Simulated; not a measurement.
# Ag2K2F8, LDA: a self-consistent calculation at fixed positions

Program: an electronic-structure code (development build), plane waves with its own PAW datasets. The cell matches entry 4027806 of the Crystallography Open Database, at 0.988 times its volume per atom.

## Input

Lengths are in Å, energies in eV and positions fractional. Keys for the starting density, mixing and convergence are left out.

```yaml
crystal:
  lattice:
    - [-2.91147447, 2.91147447, 5.75273893]
    - [2.91147447, -2.91147447, 5.75273893]
    - [2.91147447, 2.91147447, -5.75273893]
  atoms:
    - { symbol: Ag, position: [0.5, 0.0, 0.5] }
    - { symbol: Ag, position: [0.0, 0.5, 0.5] }
    - { symbol: K, position: [0.25, 0.25, 0.0] }
    - { symbol: K, position: [0.75, 0.75, 0.0] }
    - { symbol: F, position: [0.7768, 0.2768, 0.8252] }
    - { symbol: F, position: [0.2768, 0.4516, 0.5] }
    - { symbol: F, position: [0.4516, 0.9516, 0.1748] }
    - { symbol: F, position: [0.9516, 0.7768, 0.5] }
    - { symbol: F, position: [0.7232, 0.5484, 0.5] }
    - { symbol: F, position: [0.2232, 0.7232, 0.1748] }
    - { symbol: F, position: [0.0484, 0.2232, 0.5] }
    - { symbol: F, position: [0.5484, 0.0484, 0.8252] }
kpoints:
  mp_grid: { grid: [4, 4, 5], shift: [0.5, 0.5, 0.5] }
magnetization:
  spin_polarized: false
scf:
  occupations: { method: fermi_dirac, width: 0.0606 }
  lower_state_search: "off"
hamiltonian:
  pseudopotentials: { kind: paw }
  xc: lda
basis:
  ecutwfc: 420
```

## Result

- Free energy: -24257.1814 eV per cell, -2021.4318 eV per atom (its zero depends on the PAW datasets)
- Energy extrapolated to zero smearing: -24257.1814 eV per cell
- Valence electrons: 112
- k-points at the start of the run: 26
- Spin: not polarised

Electrons near each atom are the smooth valence density's integral over a sphere (radii in Å: Ag 1.40, K 1.40, F 0.96). The spheres may overlap, only waves up to 11 Å⁻¹ are summed, and the values aren't ionic charges.

| Atom | Electrons |
|---|---|
| Ag 1 | 18.88 |
| Ag 2 | 18.88 |
| K 3 | 7.85 |
| K 4 | 7.85 |
| F 5 | 6.67 |
| F 6 | 6.67 |
| F 7 | 6.67 |
| F 8 | 6.67 |
| F 9 | 6.67 |
| F 10 | 6.67 |
| F 11 | 6.67 |
| F 12 | 6.67 |

Long-wave Fourier components of the smooth valence density, as its integral over the cell times exp(-iG·r), in electrons:

| h k l | d, Å | Re | Im |
|---|---|---|---|
| 1 1 -1 | 5.753 | 25.4 | 0.00 |
| 0 0 1 | 4.117 | -30.3 | 0.00 |
| 1 -1 0 | 4.117 | -30.3 | 0.00 |
| 0 2 -1 | 3.348 | -39.3 | 0.00 |
| 1 1 0 | 3.348 | -39.3 | 0.00 |
| 1 1 -2 | 3.348 | -39.3 | 0.00 |
| 2 0 -1 | 3.348 | -39.3 | 0.00 |
| 1 -1 1 | 2.912 | 14.6 | 0.00 |
| 1 -1 -1 | 2.912 | 14.6 | 0.00 |
| 2 2 -2 | 2.876 | -7.26 | 0.00 |
| 0 2 0 | 2.598 | 10.8 | 0.00 |
| 0 2 -2 | 2.598 | 10.8 | 0.00 |
| 2 0 0 | 2.598 | 10.8 | 0.00 |
| 2 0 -2 | 2.598 | 10.8 | 0.00 |

This state isn't known to be the ground state.
